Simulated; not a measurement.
# Fe7Mo6, PBE: a self-consistent calculation at fixed positions

Program: an electronic-structure code (development build), plane waves with its own PAW datasets. The cell is disordered. It was generated, and needn't be a real material.

## Input

Lengths are in Å, energies in eV and positions fractional. Keys for the starting density, mixing and convergence are left out.

```yaml
crystal:
  lattice:
    - [5.247821, -0.414464, -0.543636]
    - [-0.185095, 6.476074, -0.037592]
    - [0.38881, -0.840531, 5.566451]
  atoms:
    - { symbol: Fe, position: [0.63335, 0.220059, 0.45987] }
    - { symbol: Fe, position: [0.872745, 0.964932, 0.052371] }
    - { symbol: Fe, position: [0.214258, 0.687423, 0.521488] }
    - { symbol: Fe, position: [0.130919, 0.026514, 0.652481] }
    - { symbol: Fe, position: [0.70198, 0.231161, 0.87994] }
    - { symbol: Fe, position: [0.465518, 0.901769, 0.849403] }
    - { symbol: Fe, position: [0.022356, 0.394538, 0.669916] }
    - { symbol: Mo, position: [0.485161, 0.588043, 0.183474] }
    - { symbol: Mo, position: [0.297091, 0.951728, 0.254474] }
    - { symbol: Mo, position: [0.254346, 0.246591, 0.008775] }
    - { symbol: Mo, position: [0.91833, 0.44449, 0.243741] }
    - { symbol: Mo, position: [0.745212, 0.865796, 0.457531] }
    - { symbol: Mo, position: [0.538199, 0.531617, 0.728121] }
kpoints:
  mp_grid: { grid: [4, 3, 3], shift: [0.0, 0.0, 0.5] }
magnetization:
  spin_polarized: false
scf:
  occupations: { method: fermi_dirac }
  lower_state_search: "off"
hamiltonian:
  pseudopotentials: { kind: paw }
  xc: pbe
basis:
  ecutwfc: 420
```

## Result

- Free energy: -61089.3020 eV per cell, -4699.1771 eV per atom (its zero depends on the PAW datasets)
- Energy extrapolated to zero smearing: -61088.9528 eV per cell
- Valence electrons: 196
- k-points at the start of the run: 19
- Spin: not polarised

Electrons near each atom are the smooth valence density's integral over a sphere (radii in Å: Fe 1.40, Mo 1.40). The spheres may overlap, only waves up to 11 Å⁻¹ are summed, and the values aren't ionic charges.

| Atom | Electrons |
|---|---|
| Fe 1 | 16.14 |
| Fe 2 | 15.79 |
| Fe 3 | 16.40 |
| Fe 4 | 16.32 |
| Fe 5 | 16.28 |
| Fe 6 | 16.23 |
| Fe 7 | 15.94 |
| Mo 8 | 13.12 |
| Mo 9 | 13.00 |
| Mo 10 | 13.15 |
| Mo 11 | 12.84 |
| Mo 12 | 12.88 |
| Mo 13 | 12.84 |

Long-wave Fourier components of the smooth valence density, as its integral over the cell times exp(-iG·r), in electrons:

| h k l | d, Å | Re | Im |
|---|---|---|---|
| 0 1 0 | 6.359 | 14.5 | -10.1 |
| 0 0 1 | 5.569 | -7.24 | 13.6 |
| 1 0 0 | 5.258 | -7.18 | 1.31 |
| 0 1 -1 | 4.567 | -1.11 | -15.1 |
| 1 -1 0 | 4.293 | -17.5 | 9.07 |
| 1 0 -1 | 3.899 | -14.3 | 7.35 |
| 0 1 1 | 3.893 | 22.1 | -9.66 |
| 1 1 0 | 3.849 | 18.3 | -11.7 |
| 1 0 1 | 3.752 | -4.73 | 5.99 |
| 1 -1 1 | 3.533 | 13.8 | 2.26 |
| 1 1 -1 | 3.369 | -15.6 | -8.85 |
| 1 -1 -1 | 3.281 | 23.9 | 13.5 |
| 0 2 0 | 3.180 | 12.8 | 15.5 |
| 1 1 1 | 2.996 | 2.48 | -2.68 |

This state isn't known to be the ground state.
